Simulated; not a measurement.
# InLu2Pd4, PBE: a self-consistent calculation at fixed positions

Program: an electronic-structure code (development build), plane waves with its own PAW datasets. The cell is a crystal's, with a point defect. It was generated, and needn't be a real material.

## Input

Lengths are in Å, energies in eV and positions fractional. Keys for the starting density, mixing and convergence are left out.

```yaml
crystal:
  lattice:
    - [-6.825066, 3.098055, 3.137849]
    - [3.469232, 0.013739, 3.237509]
    - [3.509059, 3.317195, -0.026088]
  atoms:
    - { symbol: In, position: [0.251743, 0.759832, 0.744996] }
    - { symbol: Lu, position: [0.997836, 0.996477, 0.001762] }
    - { symbol: Lu, position: [0.505405, 0.502101, 0.489174] }
    - { symbol: Pd, position: [0.122722, 0.380755, 0.375783] }
    - { symbol: Pd, position: [0.628673, 0.885104, 0.870062] }
    - { symbol: Pd, position: [0.385866, 0.121292, 0.137804] }
    - { symbol: Pd, position: [0.882707, 0.641867, 0.624141] }
kpoints:
  mp_grid: { grid: [3, 5, 5], shift: [0.5, 0.5, 0.0] }
magnetization:
  spin_polarized: false
scf:
  occupations: { method: fermi_dirac }
  lower_state_search: "off"
hamiltonian:
  pseudopotentials: { kind: paw }
  xc: pbe
basis:
  ecutwfc: 420
```

## Result

- Free energy: -62958.4104 eV per cell, -8994.0586 eV per atom (its zero depends on the PAW datasets)
- Energy extrapolated to zero smearing: -62958.3426 eV per cell
- Valence electrons: 135
- k-points at the start of the run: 38
- Spin: not polarised

Electrons near each atom are the smooth valence density's integral over a sphere (radii in Å: In 1.40, Lu 1.40, Pd 1.40). The spheres may overlap, only waves up to 11 Å⁻¹ are summed, and the values aren't ionic charges.

| Atom | Electrons |
|---|---|
| In 1 | 11.59 |
| Lu 2 | 22.94 |
| Lu 3 | 22.94 |
| Pd 4 | 17.30 |
| Pd 5 | 17.24 |
| Pd 6 | 17.29 |
| Pd 7 | 17.25 |

Long-wave Fourier components of the smooth valence density, as its integral over the cell times exp(-iG·r), in electrons:

| h k l | d, Å | Re | Im |
|---|---|---|---|
| 1 0 0 | 7.446 | 0.11 | -9.87 |
| 1 -1 -1 | 4.153 | -0.25 | 10.2 |
| 0 0 1 | 4.006 | -1.49 | 7.20 |
| 0 1 0 | 3.939 | 2.15 | 10.8 |
| 1 0 -1 | 3.881 | 29.6 | -1.12 |
| 0 1 1 | 3.836 | 28.5 | 1.63 |
| 1 -1 0 | 3.823 | 27.9 | -0.97 |
| 2 0 0 | 3.723 | 32.2 | -0.75 |
| 2 -1 -1 | 3.449 | -6.15 | -1.65 |
| 1 0 1 | 3.257 | -5.39 | 3.00 |
| 1 1 0 | 3.218 | -5.23 | 3.00 |
| 2 0 -1 | 3.064 | -0.78 | 11.1 |
| 2 -1 0 | 3.036 | 0.82 | 10.2 |
| 1 1 1 | 2.961 | -0.14 | 7.43 |

This state isn't known to be the ground state.
